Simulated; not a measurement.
# Li2Sn2Cl6, PBEsol with spin-orbit coupling: a self-consistent calculation at fixed positions

Program: an electronic-structure code (development build), plane waves with its own PAW datasets. The cell is a known structure type with other elements put in, then strained and with its atoms displaced. It was generated, and needn't be a real material.

## Input

Lengths are in Å, energies in eV and positions fractional. Keys for the starting density, mixing and convergence are left out.

```yaml
crystal:
  lattice:
    - [6.099439, 3.79415, 0.040536]
    - [6.051909, -3.71875, -0.054827]
    - [4.156304, -0.046485, -5.629472]
  atoms:
    - { symbol: Li, position: [0.237462, 0.757752, 0.99789] }
    - { symbol: Li, position: [0.761127, 0.236725, 0.995667] }
    - { symbol: Sn, position: [0.149998, 0.156133, 0.413356] }
    - { symbol: Sn, position: [0.850679, 0.853716, 0.573374] }
    - { symbol: Cl, position: [0.781654, 0.222825, 0.497966] }
    - { symbol: Cl, position: [0.22268, 0.771099, 0.502627] }
    - { symbol: Cl, position: [0.201388, 0.189343, 0.678319] }
    - { symbol: Cl, position: [0.804342, 0.805568, 0.321927] }
    - { symbol: Cl, position: [0.310808, 0.319828, 0.068325] }
    - { symbol: Cl, position: [0.663862, 0.694579, 0.937843] }
kpoints:
  mp_grid: { grid: [3, 3, 3], shift: [0.0, 0.5, 0.5] }
magnetization:
  noncollinear: true
  spin_orbit: true
scf:
  occupations: { method: methfessel_paxton, width: 0.0174 }
hamiltonian:
  pseudopotentials: { kind: paw_fr }
  xc: pbesol
basis:
  ecutwfc: 420
```

## Result

- Free energy: -18673.7244 eV per cell, -1867.3724 eV per atom (its zero depends on the PAW datasets)
- Energy extrapolated to zero smearing: -18673.7244 eV per cell
- Valence electrons: 76
- k-points at the start of the run: 14
- Spin: spinor wavefunctions, with every site's spin moment under 0.01 μB

Electrons near each atom are the smooth valence density's integral over a sphere (radii in Å: Li 1.40, Sn 1.40, Cl 1.28). The spheres may overlap, only waves up to 11 Å⁻¹ are summed, and the values aren't ionic charges.

| Atom | Electrons |
|---|---|
| Li 1 | 2.32 |
| Li 2 | 2.28 |
| Sn 3 | 13.20 |
| Sn 4 | 13.10 |
| Cl 5 | 6.47 |
| Cl 6 | 6.41 |
| Cl 7 | 6.34 |
| Cl 8 | 6.38 |
| Cl 9 | 6.52 |
| Cl 10 | 6.39 |

Long-wave Fourier components of the smooth valence density, as its integral over the cell times exp(-iG·r), in electrons:

| h k l | d, Å | Re | Im |
|---|---|---|---|
| 1 0 0 | 6.027 | 14.9 | -0.57 |
| 0 1 0 | 5.882 | 15.4 | -0.05 |
| 1 1 1 | 5.752 | -4.20 | -0.01 |
| 0 0 1 | 5.623 | -21.7 | -0.89 |
| 0 1 1 | 5.154 | -22.0 | 0.43 |
| 1 0 1 | 5.084 | -22.2 | -1.36 |
| 1 1 0 | 4.882 | -7.14 | 0.11 |
| 1 -1 0 | 3.755 | 24.9 | 1.69 |
| 2 1 1 | 3.584 | 18.9 | 0.95 |
| 1 2 1 | 3.545 | 19.9 | -0.54 |
| 1 0 -1 | 3.544 | -12.8 | 0.22 |
| 1 1 2 | 3.498 | 24.6 | 0.81 |
| 0 1 -1 | 3.462 | -11.3 | 0.00 |
| 1 -1 -1 | 3.160 | -8.15 | 1.24 |

This state isn't known to be the ground state.
